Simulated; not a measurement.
# K10, a composed functional: a self-consistent calculation at fixed positions

Program: an electronic-structure code (development build), plane waves with its own PAW datasets. The cell is a slab in vacuum. It was generated, and needn't be a real material.

## Input

Lengths are in Å, energies in eV and positions fractional. Keys for the starting density, mixing and convergence are left out.

```yaml
crystal:
  lattice:
    - [8.495648, 0.0, 0.0]
    - [-0.06615, -11.279346, 0.0]
    - [0.0, 0.0, 22.9178318]
  atoms:
    - { symbol: K, position: [0.230708, 0.261252, 0.44824057] }
    - { symbol: K, position: [0.722247, 0.26982, 0.60040174] }
    - { symbol: K, position: [0.261759, 0.745966, 0.45844726] }
    - { symbol: K, position: [0.736099, 0.7787, 0.59678947] }
    - { symbol: K, position: [0.258532, 0.223406, 0.60910692] }
    - { symbol: K, position: [0.72849, 0.273224, 0.4586868] }
    - { symbol: K, position: [0.254233, 0.773546, 0.62910977] }
    - { symbol: K, position: [0.800423, 0.738981, 0.45535054] }
    - { symbol: K, position: [0.017597, 0.984075, 0.53467452] }
    - { symbol: K, position: [0.98379, 0.507808, 0.37089023] }
kpoints:
  mp_grid: { grid: [2, 2, 1], shift: [0.0, 0.5, 0.0] }
magnetization:
  spin_polarized: false
scf:
  occupations: { method: fermi_dirac }
  lower_state_search: "off"
hamiltonian:
  pseudopotentials: { kind: paw }
  xc:
    exchange: { pbe: { weight: 1.0, kappa: 0.997, mu: 0.2494 } }
    correlation: pbesol
efield:
  axis: 3
  dipole_correction: true
basis:
  ecutwfc: 420
```

## Result

- Free energy: -15498.9294 eV per cell, -1549.8929 eV per atom (its zero depends on the PAW datasets)
- Energy extrapolated to zero smearing: -15498.7808 eV per cell
- Valence electrons: 90
- k-points at the start of the run: 2
- Spin: not polarised

Electrons near each atom are the smooth valence density's integral over a sphere (radii in Å: K 1.40). The spheres may overlap, only waves up to 11 Å⁻¹ are summed, and the values aren't ionic charges.

| Atom | Electrons |
|---|---|
| K 1 | 7.81 |
| K 2 | 7.81 |
| K 3 | 7.81 |
| K 4 | 7.82 |
| K 5 | 7.81 |
| K 6 | 7.82 |
| K 7 | 7.81 |
| K 8 | 7.83 |
| K 9 | 7.84 |
| K 10 | 7.82 |

Long-wave Fourier components of the smooth valence density, as its integral over the cell times exp(-iG·r), in electrons:

| h k l | d, Å | Re | Im |
|---|---|---|---|
| 0 0 1 | 22.918 | -76.2 | 7.97 |
| 0 0 2 | 11.459 | 42.8 | -9.85 |
| 0 1 0 | 11.279 | 0.52 | 1.30 |
| 0 1 1 | 10.120 | -2.96 | 9.90 |
| 0 1 -1 | 10.120 | -1.40 | -11.2 |
| 1 0 0 | 8.495 | 15.2 | -0.61 |
| 0 1 2 | 8.038 | 6.30 | -16.1 |
| 0 1 -2 | 8.038 | 5.35 | 15.1 |
| 1 0 1 | 7.966 | -10.8 | -6.84 |
| 1 0 -1 | 7.966 | -14.8 | 5.62 |
| 0 0 3 | 7.639 | -7.24 | 3.51 |
| 1 0 2 | 6.824 | 6.07 | 11.0 |
| 1 0 -2 | 6.824 | 8.46 | -4.95 |
| 1 -1 0 | 6.805 | -0.46 | -8.40 |

This state isn't known to be the ground state.
